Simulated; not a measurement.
# HoB2, PBE: a self-consistent calculation at fixed positions

Program: an electronic-structure code (development build), plane waves with its own PAW datasets. The cell is a known structure type with other elements put in, at an estimated volume. It was generated, and needn't be a real material.

## Input

Lengths are in Å, energies in eV and positions fractional. Keys for the starting density, mixing and convergence are left out.

```yaml
crystal:
  lattice:
    - [0.0, 2.567278, 2.567278]
    - [2.567278, 0.0, 2.567278]
    - [2.567278, 2.567278, 0.0]
  atoms:
    - { symbol: Ho, position: [0.0, 0.0, 0.0] }
    - { symbol: B, position: [0.25, 0.25, 0.25] }
    - { symbol: B, position: [0.75, 0.75, 0.75] }
kpoints:
  mp_grid: { grid: [6, 6, 6], shift: [0.0, 0.0, 0.0] }
magnetization:
  spin_polarized: false
scf:
  occupations: { method: fermi_dirac }
  lower_state_search: "off"
hamiltonian:
  pseudopotentials: { kind: paw }
  xc: pbe
basis:
  ecutwfc: 420
```

## Result

- Free energy: -11624.8367 eV per cell, -3874.9456 eV per atom (its zero depends on the PAW datasets)
- Energy extrapolated to zero smearing: -11624.6500 eV per cell
- Valence electrons: 27
- k-points at the start of the run: 16
- Spin: not polarised

Electrons near each atom are the smooth valence density's integral over a sphere (radii in Å: Ho 1.40, B 1.15). The spheres may overlap, only waves up to 11 Å⁻¹ are summed, and the values aren't ionic charges.

| Atom | Electrons |
|---|---|
| Ho 1 | 20.05 |
| B 2 | 2.85 |
| B 3 | 2.85 |

Long-wave Fourier components of the smooth valence density, as the integral over the cell of the density times exp(-iG·r), in electrons:

| h k l | d, Å | Re | Im |
|---|---|---|---|
| 0 0 1 | 2.964 | 13.5 | 0.00 |
| 0 1 0 | 2.964 | 13.5 | 0.00 |
| 1 0 0 | 2.964 | 13.5 | 0.00 |
| 1 1 1 | 2.964 | 13.5 | 0.00 |
| 0 1 1 | 2.567 | 10.0 | 0.00 |
| 1 0 1 | 2.567 | 10.0 | 0.00 |
| 1 1 0 | 2.567 | 10.0 | 0.00 |
| 0 1 -1 | 1.815 | 8.72 | 0.00 |
| 1 0 -1 | 1.815 | 8.72 | 0.00 |
| 1 1 2 | 1.815 | 8.72 | 0.00 |
| 1 2 1 | 1.815 | 8.72 | 0.00 |
| 1 -1 0 | 1.815 | 8.72 | 0.00 |
| 2 1 1 | 1.815 | 8.72 | 0.00 |
| 0 1 2 | 1.548 | 6.24 | 0.00 |

This state isn't known to be the ground state. Spin polarisation was switched off, and a magnetic state may lie much lower.
